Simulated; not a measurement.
# Cu2Pd2S4, PBE +U: a self-consistent calculation at fixed positions

Program: an electronic-structure code (development build), plane waves with its own PAW datasets. The cell is a known structure type with other elements put in, then strained and with its atoms displaced. It was generated, and needn't be a real material.

## Input

Lengths are in Å, energies in eV and positions fractional. Keys for the starting density, mixing and convergence are left out.

```yaml
crystal:
  lattice:
    - [0.05396, 5.369971, 0.063023]
    - [5.40917, 0.05396, 0.027751]
    - [2.704222, 2.649869, -5.354795]
  atoms:
    - { symbol: Cu, position: [0.010628, 0.968062, 0.009934] }
    - { symbol: Cu, position: [0.723284, 0.256344, 0.51787] }
    - { symbol: Pd, position: [0.506926, 0.518761, 0.997303] }
    - { symbol: Pd, position: [0.226986, 0.769828, 0.479308] }
    - { symbol: S, position: [0.366837, 0.406671, 0.749909] }
    - { symbol: S, position: [0.607696, 0.113972, 0.257728] }
    - { symbol: S, position: [0.874807, 0.894545, 0.740987] }
    - { symbol: S, position: [0.114621, 0.623186, 0.266744] }
kpoints:
  mp_grid: { grid: [4, 4, 4], shift: [0.0, 0.5, 0.5] }
magnetization:
  spin_polarized: true
scf:
  occupations: { method: fermi_dirac }
hamiltonian:
  pseudopotentials: { kind: paw }
  xc: pbe
  hubbard:
    projectors: all-electron-ortho-atomic
    sites:
      - { species: Cu, l: d, u_eff: 1.31 }
      - { species: Pd, l: d, u_eff: 1.08 }
      - { species: S, l: p, u_eff: 0.0 }
    v: [{ species: [Cu, S], l: [d, p], v: 0.51, r_cut: 2.614 }]
basis:
  ecutwfc: 420
```

## Result

- Free energy: -30803.7399 eV per cell, -3850.4675 eV per atom (its zero depends on the PAW datasets)
- Energy extrapolated to zero smearing: -30803.6369 eV per cell
- Valence electrons: 98
- k-points at the start of the run: 32
- Spin: collinear, with every site's spin moment under 0.01 μB

Electrons near each atom are the smooth valence density's integral over a sphere (radii in Å: Cu 1.40, Pd 1.40, S 1.32). The spheres may overlap, only waves up to 11 Å⁻¹ are summed, and the values aren't ionic charges.

| Atom | Electrons |
|---|---|
| Cu 1 | 18.58 |
| Cu 2 | 18.60 |
| Pd 3 | 17.39 |
| Pd 4 | 17.62 |
| S 5 | 5.36 |
| S 6 | 5.36 |
| S 7 | 5.45 |
| S 8 | 5.60 |

Long-wave Fourier components of the smooth valence density, as its integral over the cell times exp(-iG·r), in electrons:

| h k l | d, Å | Re | Im |
|---|---|---|---|
| 0 0 1 | 5.399 | -0.76 | -0.85 |
| 0 1 0 | 4.855 | 2.86 | 3.53 |
| 1 0 0 | 4.852 | 1.26 | 1.10 |
| 0 1 1 | 4.817 | 4.37 | 4.86 |
| 1 0 1 | 4.763 | -1.60 | -4.00 |
| 1 1 1 | 3.848 | 0.00 | -1.97 |
| 1 -1 0 | 3.773 | 0.13 | -9.05 |
| 1 1 0 | 3.169 | 53.5 | 13.3 |
| 1 -1 -1 | 3.106 | 53.6 | -6.76 |
| 1 1 2 | 3.099 | 52.0 | -10.3 |
| 1 -1 1 | 3.079 | 50.2 | 12.9 |
| 1 0 -1 | 3.022 | 6.63 | -1.92 |
| 0 1 -1 | 3.010 | -1.41 | 8.72 |
| 0 1 2 | 2.983 | -2.46 | -1.18 |

This state isn't known to be the ground state.
